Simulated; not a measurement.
# B2Bi2, PBE: a self-consistent calculation at fixed positions

Program: an electronic-structure code (development build), plane waves with its own PAW datasets. The cell is a known structure type with other elements put in, then strained and with its atoms displaced. It was generated, and needn't be a real material.

## Input

Lengths are in Å, energies in eV and positions fractional. Keys for the starting density, mixing and convergence are left out.

```yaml
crystal:
  lattice:
    - [4.632144, 0.141747, 0.077114]
    - [0.141747, 4.511193, 0.073835]
    - [0.065996, 0.063191, 3.944969]
  atoms:
    - { symbol: B, position: [0.50588, 0.532219, 0.997523] }
    - { symbol: Bi, position: [0.011443, 0.531099, 0.533557] }
    - { symbol: Bi, position: [0.490079, 0.021867, 0.484401] }
    - { symbol: B, position: [0.965902, 0.032332, 0.010892] }
kpoints:
  mp_grid: { grid: [4, 4, 5], shift: [0.5, 0.0, 0.0] }
magnetization:
  spin_polarized: false
scf:
  occupations: { method: fermi_dirac }
  lower_state_search: "off"
hamiltonian:
  pseudopotentials: { kind: paw }
  xc: pbe
basis:
  ecutwfc: 420
```

## Result

- Free energy: -25098.2734 eV per cell, -6274.5684 eV per atom (its zero depends on the PAW datasets)
- Energy extrapolated to zero smearing: -25098.2393 eV per cell
- Valence electrons: 36
- k-points at the start of the run: 40
- Spin: not polarised

Electrons near each atom are the smooth valence density's integral over a sphere (radii in Å: B 1.15, Bi 1.40). The spheres may overlap, only waves up to 11 Å⁻¹ are summed, and the values aren't ionic charges.

| Atom | Electrons |
|---|---|
| B 1 | 2.14 |
| Bi 2 | 12.73 |
| Bi 3 | 12.74 |
| B 4 | 2.14 |

Long-wave Fourier components of the smooth valence density, as its integral over the cell times exp(-iG·r), in electrons:

| h k l | d, Å | Re | Im |
|---|---|---|---|
| 1 0 0 | 4.624 | -0.05 | -0.96 |
| 0 1 0 | 4.503 | 0.11 | 0.62 |
| 0 0 1 | 3.942 | -16.0 | 1.01 |
| 1 1 0 | 3.329 | -14.1 | 2.61 |
| 1 -1 0 | 3.132 | -13.6 | -1.86 |
| 1 0 1 | 3.048 | 0.21 | 3.72 |
| 0 1 1 | 3.013 | -0.66 | -2.90 |
| 1 0 -1 | 2.954 | 0.02 | -0.94 |
| 0 1 -1 | 2.922 | 0.23 | 1.99 |
| 1 1 1 | 2.603 | 14.3 | -3.16 |
| 1 1 -1 | 2.488 | 14.0 | -1.57 |
| 1 -1 1 | 2.452 | 13.4 | 1.67 |
| 1 -1 -1 | 2.452 | 13.3 | 3.11 |
| 2 0 0 | 2.312 | 12.4 | 0.12 |

This state isn't known to be the ground state.
